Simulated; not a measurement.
# BeSe, r2SCAN0: a self-consistent calculation at fixed positions

Program: an electronic-structure code (development build), plane waves with its own PAW datasets. The cell is a known structure type with other elements put in, then strained and with its atoms displaced. It was generated, and needn't be a real material.

## Input

Lengths are in Å, energies in eV and positions fractional. Keys for the starting density, mixing and convergence are left out.

```yaml
crystal:
  lattice:
    - [-0.037917, 2.45945, 2.429586]
    - [2.532833, -0.024446, 2.416115]
    - [2.489519, 2.402666, 0.018868]
  atoms:
    - { symbol: Be, position: [0.014478, 0.989261, 0.005688] }
    - { symbol: Se, position: [0.224467, 0.24839, 0.260769] }
kpoints:
  mp_grid: { grid: [4, 4, 4], shift: [0, 0, 0] }
magnetization:
  spin_polarized: false
scf:
  occupations: { method: fermi_dirac }
hamiltonian:
  pseudopotentials: { kind: paw }
  xc: r2scan0
basis:
  ecutwfc: 500
```

## Result

The hybrid ran on the mesh above. Its free energy and density were then corrected to a 6×6×6 mesh, by adding the change that an r2SCAN run showed between the two meshes.

- Free energy: -5572.4652 eV per cell, -2786.2326 eV per atom (its zero depends on the PAW datasets)
- Valence electrons: 18
- k-points at the start of the run: 36
- Spin: not polarised

Electrons near each atom are the smooth valence density's integral over a sphere (radii in Å: Be 1.31, Se 1.40). The spheres may overlap, only waves up to 11 Å⁻¹ are summed, and the values aren't ionic charges.

| Atom | Electrons |
|---|---|
| Be 1 | 2.59 |
| Se 2 | 15.48 |

Long-wave Fourier components of the smooth valence density, as the integral over the cell of the density times exp(-iG·r), in electrons:

| h k l | d, Å | Re | Im |
|---|---|---|---|
| 1 0 0 | 2.882 | 2.23 | -10.6 |
| 0 1 0 | 2.861 | 0.62 | -10.6 |
| 1 1 1 | 2.826 | -0.59 | 10.5 |
| 0 0 1 | 2.796 | -0.23 | -10.4 |
| 0 1 1 | 2.529 | -9.34 | 0.58 |
| 1 0 1 | 2.442 | -9.07 | -0.91 |
| 1 1 0 | 2.413 | -8.89 | -1.61 |
| 1 -1 0 | 1.786 | 6.82 | 1.02 |
| 1 2 1 | 1.748 | 6.62 | 0.75 |
| 1 0 -1 | 1.744 | 6.52 | 1.50 |
| 1 1 2 | 1.729 | 6.56 | 0.24 |
| 2 1 1 | 1.728 | 6.39 | 1.71 |
| 0 1 -1 | 1.705 | 6.46 | 0.50 |
| 1 -1 -1 | 1.528 | -1.34 | 5.53 |

This state isn't known to be the ground state.
